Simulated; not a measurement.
# NaBr, PBEsol with spin-orbit coupling: a self-consistent calculation at fixed positions

Program: an electronic-structure code (development build), plane waves with its own PAW datasets. The cell matches entry 9007464 of the Crystallography Open Database, at 0.961 times its volume per atom.

## Input

Lengths are in Å, energies in eV and positions fractional. Keys for the starting density, mixing and convergence are left out.

```yaml
crystal:
  lattice:
    - [0.0, 2.94772217, 2.94772217]
    - [2.94772217, 0.0, 2.94772217]
    - [2.94772217, 2.94772217, 0.0]
  atoms:
    - { symbol: Na, position: [0.0, 0.0, 0.0] }
    - { symbol: Br, position: [0.5, 0.5, 0.5] }
kpoints:
  mp_grid: { grid: [5, 5, 5], shift: [0.0, 0.0, 0.0] }
magnetization:
  noncollinear: true
  spin_orbit: true
scf:
  occupations: { method: gaussian, width: 0.016 }
hamiltonian:
  pseudopotentials: { kind: paw_fr }
  xc: pbesol
basis:
  ecutwfc: 420
```

## Result

- Free energy: -4215.8399 eV per cell, -2107.9200 eV per atom (its zero depends on the PAW datasets)
- Energy extrapolated to zero smearing: -4215.8399 eV per cell
- Valence electrons: 16
- k-points at the start of the run: 10
- Spin: spinor wavefunctions, with every site's spin moment under 0.01 μB

Electrons near each atom are the smooth valence density's integral over a sphere (radii in Å: Na 1.40, Br 1.40). The spheres may overlap, only waves up to 11 Å⁻¹ are summed, and the values aren't ionic charges.

| Atom | Electrons |
|---|---|
| Na 1 | 8.25 |
| Br 2 | 6.11 |

Long-wave Fourier components of the smooth valence density, as its integral over the cell times exp(-iG·r), in electrons:

| h k l | d, Å | Re | Im |
|---|---|---|---|
| 0 0 1 | 3.404 | 3.39 | 0.00 |
| 0 1 0 | 3.404 | 3.39 | 0.00 |
| 1 0 0 | 3.404 | 3.39 | 0.00 |
| 1 1 1 | 3.404 | 3.39 | 0.00 |
| 0 1 1 | 2.948 | 9.38 | 0.00 |
| 1 0 1 | 2.948 | 9.38 | 0.00 |
| 1 1 0 | 2.948 | 9.38 | 0.00 |
| 0 1 -1 | 2.084 | 6.42 | 0.00 |
| 1 0 -1 | 2.084 | 6.42 | 0.00 |
| 1 1 2 | 2.084 | 6.42 | 0.00 |
| 1 2 1 | 2.084 | 6.42 | 0.00 |
| 1 -1 0 | 2.084 | 6.42 | 0.00 |
| 2 1 1 | 2.084 | 6.42 | 0.00 |
| 1 1 -1 | 1.778 | 4.54 | 0.00 |

This state isn't known to be the ground state.
